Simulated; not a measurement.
# Sb2Sm2, PBE +U: a self-consistent calculation at fixed positions

Program: an electronic-structure code (development build), plane waves with its own PAW datasets. The cell is a known structure type with other elements put in, at an estimated volume. It was generated, and needn't be a real material.

## Input

Lengths are in Å, energies in eV and positions fractional. Keys for the starting density, mixing and convergence are left out.

```yaml
crystal:
  lattice:
    - [3.18868456, 6.37736912, 3.18868456]
    - [3.18868456, 0.0, 3.18868456]
    - [-3.18868456, 0.0, 3.18868456]
  atoms:
    - { symbol: Sb, position: [0.0, 0.0, 0.0] }
    - { symbol: Sb, position: [0.5, 0.0, 0.5] }
    - { symbol: Sm, position: [0.0, 0.5, 0.5], spin: 5.0 }
    - { symbol: Sm, position: [0.5, 0.5, 0.0], spin: 5.0 }
kpoints:
  mp_grid: { grid: [3, 5, 4], shift: [0.0, 0.5, 0.5] }
magnetization:
  spin_polarized: true
scf:
  occupations: { method: gaussian, width: 0.0813 }
hamiltonian:
  pseudopotentials: { kind: paw }
  xc: pbe
  hubbard:
    projectors: all-electron-ortho-atomic
    sites: [{ species: Sm, l: f, u_eff: 5.28 }]
basis:
  ecutwfc: 420
```

## Result

- Free energy: -29460.0736 eV per cell, -7365.0184 eV per atom (its zero depends on the PAW datasets)
- Energy extrapolated to zero smearing: -29460.0582 eV per cell
- Valence electrons: 62
- k-points at the start of the run: 30 (the crystal's symmetry wasn't imposed)
- Spin: collinear
- Total spin moment of the cell: about 10.7 μB

Electrons near each atom are the smooth valence density's integral over a sphere (radii in Å: Sb 1.40, Sm 1.40). The spheres may overlap, only waves up to 11 Å⁻¹ are summed, and the values aren't ionic charges. The spin moments are the program's own, from other spheres that don't overlap.

| Atom | Electrons | Spin moment, μB |
|---|---|---|
| Sb 1 | 13.24 | -0.07 |
| Sb 2 | 13.25 | -0.07 |
| Sm 3 | 13.65 | 5.40 |
| Sm 4 | 13.65 | 5.40 |

Long-wave Fourier components of the smooth valence density, as its integral over the cell times exp(-iG·r), in electrons:

| h k l | d, Å | Re | Im |
|---|---|---|---|
| 0 1 0 | 3.682 | 0.27 | 0.00 |
| 1 0 1 | 3.682 | 0.27 | 0.00 |
| 1 0 -1 | 3.682 | 0.27 | 0.00 |
| 2 1 0 | 3.682 | 0.27 | 0.00 |
| 1 1 1 | 3.189 | 37.0 | 0.00 |
| 1 1 -1 | 3.189 | 37.0 | 0.00 |
| 2 0 0 | 3.189 | 37.0 | 0.00 |
| 0 0 2 | 2.255 | 25.8 | 0.00 |
| 1 -1 1 | 2.255 | 25.8 | 0.00 |
| 1 -1 -1 | 2.255 | 25.8 | 0.00 |
| 2 2 0 | 2.255 | 25.8 | 0.00 |
| 3 1 1 | 2.255 | 25.8 | 0.00 |
| 3 1 -1 | 2.255 | 25.8 | 0.00 |
| 1 1 -2 | 2.017 | -0.02 | 0.00 |

This state isn't known to be the ground state. An open f shell has many self-consistent states, and a run often ends in a higher one.
